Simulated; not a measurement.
# Ce2, a composed functional: a self-consistent calculation at fixed positions

Program: an electronic-structure code (development build), plane waves with its own PAW datasets. The cell is strained, with displaced atoms. It was generated, and needn't be a real material.

## Input

Lengths are in Å, energies in eV and positions fractional. Keys for the starting density, mixing and convergence are left out.

```yaml
crystal:
  lattice:
    - [1.51826871, 2.88586854, 0.02725719]
    - [1.56821559, -2.91159446, 0.07107214]
    - [-0.16672128, 0.03826423, -5.20814587]
  atoms:
    - { symbol: Ce, position: [0.09056914, 0.87151098, 0.72719448], spin: 1.0 }
    - { symbol: Ce, position: [0.87934188, 0.12377182, 0.25261224], spin: 1.0 }
kpoints:
  mp_grid: { grid: [7, 7, 4], shift: [0.0, 0.0, 0.0] }
magnetization:
  spin_polarized: true
scf:
  occupations: { method: fermi_dirac }
hamiltonian:
  pseudopotentials: { kind: paw }
  xc: { exchange: r2scan, correlation: pbe }
basis:
  ecutwfc: 500
```

## Result

- Free energy: -13177.7076 eV per cell, -6588.8538 eV per atom (its zero depends on the PAW datasets)
- Energy extrapolated to zero smearing: -13177.6341 eV per cell
- Valence electrons: 24
- k-points at the start of the run: 99
- Spin: collinear, with every site's spin moment under 0.01 μB

Electrons near each atom are the smooth valence density's integral over a sphere (radii in Å: Ce 1.40). The spheres may overlap, only waves up to 11 Å⁻¹ are summed, and the values aren't ionic charges.

| Atom | Electrons |
|---|---|
| Ce 1 | 9.81 |
| Ce 2 | 9.81 |

Long-wave Fourier components of the smooth valence density, as its integral over the cell times exp(-iG·r), in electrons:

| h k l | d, Å | Re | Im |
|---|---|---|---|
| 0 0 1 | 5.200 | -1.38 | -0.09 |
| 1 -1 0 | 2.898 | 1.03 | 0.08 |
| 0 1 0 | 2.739 | 5.36 | 0.08 |
| 1 0 0 | 2.703 | 5.83 | 0.55 |
| 0 0 2 | 2.600 | -6.52 | -0.83 |
| 1 -1 1 | 2.547 | 6.13 | 0.88 |
| 1 -1 -1 | 2.517 | -6.15 | -0.10 |
| 0 1 -1 | 2.489 | 3.88 | -0.19 |
| 1 0 -1 | 2.448 | -3.89 | -0.12 |
| 0 1 1 | 2.363 | -4.00 | -0.31 |
| 1 0 1 | 2.351 | 2.75 | 0.44 |
| 1 -1 2 | 1.949 | -0.61 | -0.13 |
| 0 1 -2 | 1.948 | -1.97 | 0.22 |
| 1 -1 -2 | 1.922 | 0.12 | -0.01 |

This state isn't known to be the ground state. An open f shell has many self-consistent states, and a run often ends in a higher one.
